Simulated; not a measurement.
# Cu4S8Y4, a composed functional: a self-consistent calculation at fixed positions

Program: an electronic-structure code (development build), plane waves with its own PAW datasets. The cell matches entry 1526830 of the Crystallography Open Database, at 1.036 times its volume per atom.

## Input

Lengths are in Å, energies in eV and positions fractional. Keys for the starting density, mixing and convergence are left out.

```yaml
crystal:
  lattice:
    - [13.610836, 0.0, 0.0]
    - [0.0, 4.027909, 0.0]
    - [0.0, 0.0, 6.364606]
  atoms:
    - { symbol: Cu, position: [0.4465, 0.25, 0.3919] }
    - { symbol: Cu, position: [0.0535, 0.75, 0.8919] }
    - { symbol: Cu, position: [0.9465, 0.25, 0.1081] }
    - { symbol: Cu, position: [0.5535, 0.75, 0.6081] }
    - { symbol: S, position: [0.4623, 0.25, 0.7597] }
    - { symbol: S, position: [0.0377, 0.75, 0.2597] }
    - { symbol: S, position: [0.9623, 0.25, 0.7403] }
    - { symbol: S, position: [0.5377, 0.75, 0.2403] }
    - { symbol: "Y", position: [0.13488, 0.25, 0.4925] }
    - { symbol: "Y", position: [0.36512, 0.75, 0.9925] }
    - { symbol: "Y", position: [0.63488, 0.25, 0.0075] }
    - { symbol: "Y", position: [0.86512, 0.75, 0.5075] }
    - { symbol: S, position: [0.2934, 0.25, 0.231] }
    - { symbol: S, position: [0.2066, 0.75, 0.731] }
    - { symbol: S, position: [0.7934, 0.25, 0.269] }
    - { symbol: S, position: [0.7066, 0.75, 0.769] }
kpoints:
  mp_grid: { grid: [2, 5, 3], shift: [0.5, 0.5, 0.5] }
magnetization:
  spin_polarized: false
scf:
  occupations: { method: cold, width: 0.1378 }
  lower_state_search: "off"
hamiltonian:
  pseudopotentials: { kind: paw }
  xc:
    exchange: { pbe: { weight: 1.0, kappa: 1.13, mu: 0.112 } }
    correlation: { pbe: { weight: 1.0, beta: 0.0782 } }
total_charge: -1
basis:
  ecutwfc: 420
```

## Result

- Free energy: -48463.3942 eV per cell, -3028.9621 eV per atom (its zero depends on the PAW datasets)
- Energy extrapolated to zero smearing: -48463.3755 eV per cell
- Valence electrons: 169
- k-points at the start of the run: 6
- Spin: not polarised

Electrons near each atom are the smooth valence density's integral over a sphere (radii in Å: Cu 1.40, S 1.32, Y 1.40). The spheres may overlap, only waves up to 11 Å⁻¹ are summed, and the values aren't ionic charges.

| Atom | Electrons |
|---|---|
| Cu 1 | 18.49 |
| Cu 2 | 18.49 |
| Cu 3 | 18.49 |
| Cu 4 | 18.49 |
| S 5 | 5.41 |
| S 6 | 5.41 |
| S 7 | 5.41 |
| S 8 | 5.41 |
| Y 9 | 8.88 |
| Y 10 | 8.88 |
| Y 11 | 8.88 |
| Y 12 | 8.88 |
| S 13 | 5.42 |
| S 14 | 5.42 |
| S 15 | 5.42 |
| S 16 | 5.42 |

Long-wave Fourier components of the smooth valence density, as its integral over the cell times exp(-iG·r), in electrons:

| h k l | d, Å | Re | Im |
|---|---|---|---|
| 2 0 0 | 6.805 | 52.0 | 0.00 |
| 1 0 1 | 5.765 | 27.0 | 0.00 |
| 1 0 -1 | 5.765 | 27.0 | 0.00 |
| 2 0 1 | 4.649 | 26.0 | 0.00 |
| 2 0 -1 | 4.649 | -26.0 | 0.00 |
| 3 0 1 | 3.694 | 47.7 | 0.00 |
| 3 0 -1 | 3.694 | 47.7 | 0.00 |
| 2 1 0 | 3.466 | 27.2 | 0.00 |
| 2 -1 0 | 3.466 | -27.2 | 0.00 |
| 0 1 1 | 3.404 | -39.6 | 0.00 |
| 0 1 -1 | 3.404 | 39.6 | 0.00 |
| 4 0 0 | 3.403 | 3.94 | 0.00 |
| 1 1 1 | 3.302 | 31.1 | 0.00 |
| 1 1 -1 | 3.302 | 31.1 | 0.00 |

This state isn't known to be the ground state.
